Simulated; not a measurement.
# V2Pd4, a composed functional: a self-consistent calculation at fixed positions

Program: an electronic-structure code (development build), plane waves with its own PAW datasets. The cell is strained, with displaced atoms. It was generated, and needn't be a real material.

## Input

Lengths are in Å, energies in eV and positions fractional. Keys for the starting density, mixing and convergence are left out.

```yaml
crystal:
  lattice:
    - [0.031504, 0.044058, 3.817811]
    - [5.577417, -0.087974, 0.046193]
    - [1.312622, 4.108067, -1.848906]
  atoms:
    - { symbol: V, position: [0.007767, 0.981815, 0.999922] }
    - { symbol: V, position: [0.999293, 0.500924, 0.997807] }
    - { symbol: Pd, position: [0.316531, 0.340451, 0.662299] }
    - { symbol: Pd, position: [0.332474, 0.838866, 0.642578] }
    - { symbol: Pd, position: [0.698633, 0.182488, 0.348597] }
    - { symbol: Pd, position: [0.646909, 0.660059, 0.311488] }
kpoints:
  mp_grid: { grid: [5, 4, 4], shift: [0.0, 0.0, 0.0] }
magnetization:
  spin_polarized: false
scf:
  occupations: { method: fermi_dirac }
  lower_state_search: "off"
hamiltonian:
  pseudopotentials: { kind: paw }
  xc: { exchange: b88, correlation: pbe }
basis:
  ecutwfc: 420
```

## Result

- Free energy: -33800.2047 eV per cell, -5633.3675 eV per atom (its zero depends on the PAW datasets)
- Energy extrapolated to zero smearing: -33800.1156 eV per cell
- Valence electrons: 98
- k-points at the start of the run: 42
- Spin: not polarised

Electrons near each atom are the smooth valence density's integral over a sphere (radii in Å: V 1.40, Pd 1.40). The spheres may overlap, only waves up to 11 Å⁻¹ are summed, and the values aren't ionic charges.

| Atom | Electrons |
|---|---|
| V 1 | 12.09 |
| V 2 | 12.14 |
| Pd 3 | 17.47 |
| Pd 4 | 17.46 |
| Pd 5 | 17.48 |
| Pd 6 | 17.50 |

Long-wave Fourier components of the smooth valence density, as the integral over the cell of the density times exp(-iG·r), in electrons:

| h k l | d, Å | Re | Im |
|---|---|---|---|
| 0 1 0 | 5.336 | -2.12 | 0.37 |
| 0 0 1 | 4.150 | -9.73 | -1.39 |
| 0 1 1 | 3.866 | 0.06 | 4.32 |
| 1 0 0 | 3.499 | -5.26 | -0.90 |
| 1 0 -1 | 3.437 | -7.93 | 0.57 |
| 1 1 0 | 3.119 | 3.66 | -3.06 |
| 1 -1 -1 | 3.050 | 2.79 | -2.46 |
| 0 1 -1 | 2.893 | -2.12 | 1.17 |
| 1 -1 0 | 2.765 | -0.21 | 1.84 |
| 1 1 -1 | 2.752 | 0.36 | 5.44 |
| 0 2 0 | 2.668 | -5.59 | 3.22 |
| 0 2 1 | 2.617 | -4.81 | 1.41 |
| 1 1 1 | 2.296 | -5.72 | -2.32 |
| 1 2 0 | 2.269 | 47.0 | -0.92 |

This state isn't known to be the ground state.
